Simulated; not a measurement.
# Gd2Cl6, r2SCAN: a self-consistent calculation at fixed positions

Program: an electronic-structure code (development build), plane waves with its own PAW datasets. The cell matches entry 2310334 of the Crystallography Open Database, at 1.031 times its volume per atom.

## Input

Lengths are in Å, energies in eV and positions fractional. Keys for the starting density, mixing and convergence are left out.

```yaml
crystal:
  lattice:
    - [7.43875337, 0.0, 0.0]
    - [-3.71937669, 6.4421544, 0.0]
    - [0.0, 0.0, 4.14723382]
  atoms:
    - { symbol: Gd, position: [0.3333, 0.6667, 0.25] }
    - { symbol: Gd, position: [0.6666, 0.3333, 0.75] }
    - { symbol: Cl, position: [0.39, 0.3027, 0.25] }
    - { symbol: Cl, position: [0.0873, 0.39, 0.75] }
    - { symbol: Cl, position: [0.6973, 0.0873, 0.25] }
    - { symbol: Cl, position: [0.61, 0.6973, 0.75] }
    - { symbol: Cl, position: [0.9127, 0.61, 0.25] }
    - { symbol: Cl, position: [0.3027, 0.9127, 0.75] }
kpoints:
  mp_grid: { grid: [3, 3, 4], shift: [0.0, 0.0, 0.5] }
magnetization:
  spin_polarized: true
scf:
  occupations: { method: fermi_dirac }
hamiltonian:
  pseudopotentials: { kind: paw }
  xc: r2scan
basis:
  ecutwfc: 500
```

## Result

- Free energy: -25214.3868 eV per cell, -3151.7984 eV per atom (its zero depends on the PAW datasets)
- Energy extrapolated to zero smearing: -25214.3868 eV per cell
- Valence electrons: 78
- k-points at the start of the run: 10
- Spin: collinear
- Total spin moment of the cell: about 14.0 μB

Electrons near each atom are the smooth valence density's integral over a sphere (radii in Å: Gd 1.40, Cl 1.28). The spheres may overlap, only waves up to 11 Å⁻¹ are summed, and the values aren't ionic charges. The spin moments are the program's own, from other spheres that don't overlap.

| Atom | Electrons | Spin moment, μB |
|---|---|---|
| Gd 1 | 15.46 | 6.98 |
| Gd 2 | 15.46 | 6.98 |
| Cl 3 | 6.27 | -0.02 |
| Cl 4 | 6.27 | -0.02 |
| Cl 5 | 6.27 | -0.02 |
| Cl 6 | 6.27 | -0.02 |
| Cl 7 | 6.27 | -0.02 |
| Cl 8 | 6.27 | -0.02 |

Long-wave Fourier components of the smooth valence density, as its integral over the cell times exp(-iG·r), in electrons:

| h k l | d, Å | Re | Im |
|---|---|---|---|
| 0 1 0 | 6.442 | -18.2 | 0.00 |
| 1 -1 0 | 6.442 | -18.2 | 0.00 |
| 1 0 0 | 6.442 | -18.2 | 0.00 |
| 1 -2 0 | 3.719 | 14.0 | 0.01 |
| 1 1 0 | 3.719 | 14.0 | 0.01 |
| 2 -1 0 | 3.719 | 14.0 | 0.02 |
| 0 1 1 | 3.487 | 12.9 | 0.00 |
| 0 1 -1 | 3.487 | -12.9 | 0.00 |
| 1 -1 1 | 3.487 | 12.9 | 0.01 |
| 1 -1 -1 | 3.487 | -12.9 | -0.01 |
| 1 0 1 | 3.487 | -12.9 | -0.01 |
| 1 0 -1 | 3.487 | 12.9 | 0.01 |
| 0 2 0 | 3.221 | -11.9 | 0.00 |
| 2 -2 0 | 3.221 | -11.9 | -0.01 |

This state isn't known to be the ground state.
